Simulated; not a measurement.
# CoO3Ca2LuH2, r2SCAN: a self-consistent calculation at fixed positions

Program: an electronic-structure code (development build), plane waves with its own PAW datasets. The cell is a stack of two films. It was generated, and needn't be a real material.

## Input

Lengths are in Å, energies in eV and positions fractional. Keys for the starting density, mixing and convergence are left out.

```yaml
crystal:
  lattice:
    - [3.510933, -0.008472, 0.009453]
    - [0.090964, 3.529576, 0.008415]
    - [0.03616, 0.031191, 13.324219]
  atoms:
    - { symbol: Co, position: [0.578633, 0.526652, 0.37964] }
    - { symbol: O, position: [0.059928, 0.005807, 0.379577] }
    - { symbol: O, position: [0.631911, 0.672498, 0.246119] }
    - { symbol: Ca, position: [0.14919, 0.10599, 0.202784] }
    - { symbol: Ca, position: [0.190747, 0.064134, 0.551863] }
    - { symbol: O, position: [0.619904, 0.547828, 0.518808] }
    - { symbol: Lu, position: [0.378741, 0.115681, 0.947284] }
    - { symbol: H, position: [0.861561, 0.198877, 0.837519] }
    - { symbol: H, position: [0.404071, 0.643247, 0.851423] }
kpoints:
  mp_grid: { grid: [5, 5, 2], shift: [0.5, 0.5, 0.5] }
magnetization:
  spin_polarized: false
scf:
  occupations: { method: fermi_dirac }
  lower_state_search: "off"
hamiltonian:
  pseudopotentials: { kind: paw }
  xc: r2scan
basis:
  ecutwfc: 500
```

## Result

- Free energy: -25257.9517 eV per cell, -2806.4391 eV per atom (its zero depends on the PAW datasets)
- Energy extrapolated to zero smearing: -25257.8642 eV per cell
- Valence electrons: 82
- k-points at the start of the run: 25
- Spin: not polarised

Electrons near each atom are the smooth valence density's integral over a sphere (radii in Å: Co 1.39, O 0.95, Ca 1.40, Lu 1.40, H 0.66). The spheres may overlap, only waves up to 11 Å⁻¹ are summed, and the values aren't ionic charges.

| Atom | Electrons |
|---|---|
| Co 1 | 16.62 |
| O 2 | 5.49 |
| O 3 | 5.65 |
| Ca 4 | 8.44 |
| Ca 5 | 8.47 |
| O 6 | 5.68 |
| Lu 7 | 22.71 |
| H 8 | 0.61 |
| H 9 | 0.65 |

Long-wave Fourier components of the smooth valence density, as its integral over the cell times exp(-iG·r), in electrons:

| h k l | d, Å | Re | Im |
|---|---|---|---|
| 0 0 1 | 13.324 | -4.34 | -17.3 |
| 0 0 2 | 6.662 | 17.9 | 25.8 |
| 0 0 3 | 4.441 | 6.63 | 20.2 |
| 0 1 0 | 3.530 | 8.94 | -10.8 |
| 1 0 0 | 3.510 | -21.7 | -11.9 |
| 0 1 1 | 3.416 | 26.1 | -4.39 |
| 0 1 -1 | 3.408 | 12.5 | -21.8 |
| 1 0 1 | 3.399 | 2.28 | -13.8 |
| 1 0 -1 | 3.390 | -12.2 | -14.9 |
| 0 0 4 | 3.331 | -1.24 | 16.4 |
| 0 1 2 | 3.125 | 10.7 | -15.1 |
| 0 1 -2 | 3.113 | 5.68 | -6.00 |
| 1 0 2 | 3.112 | -13.6 | -27.2 |
| 1 0 -2 | 3.099 | -9.85 | 6.80 |

This state isn't known to be the ground state.
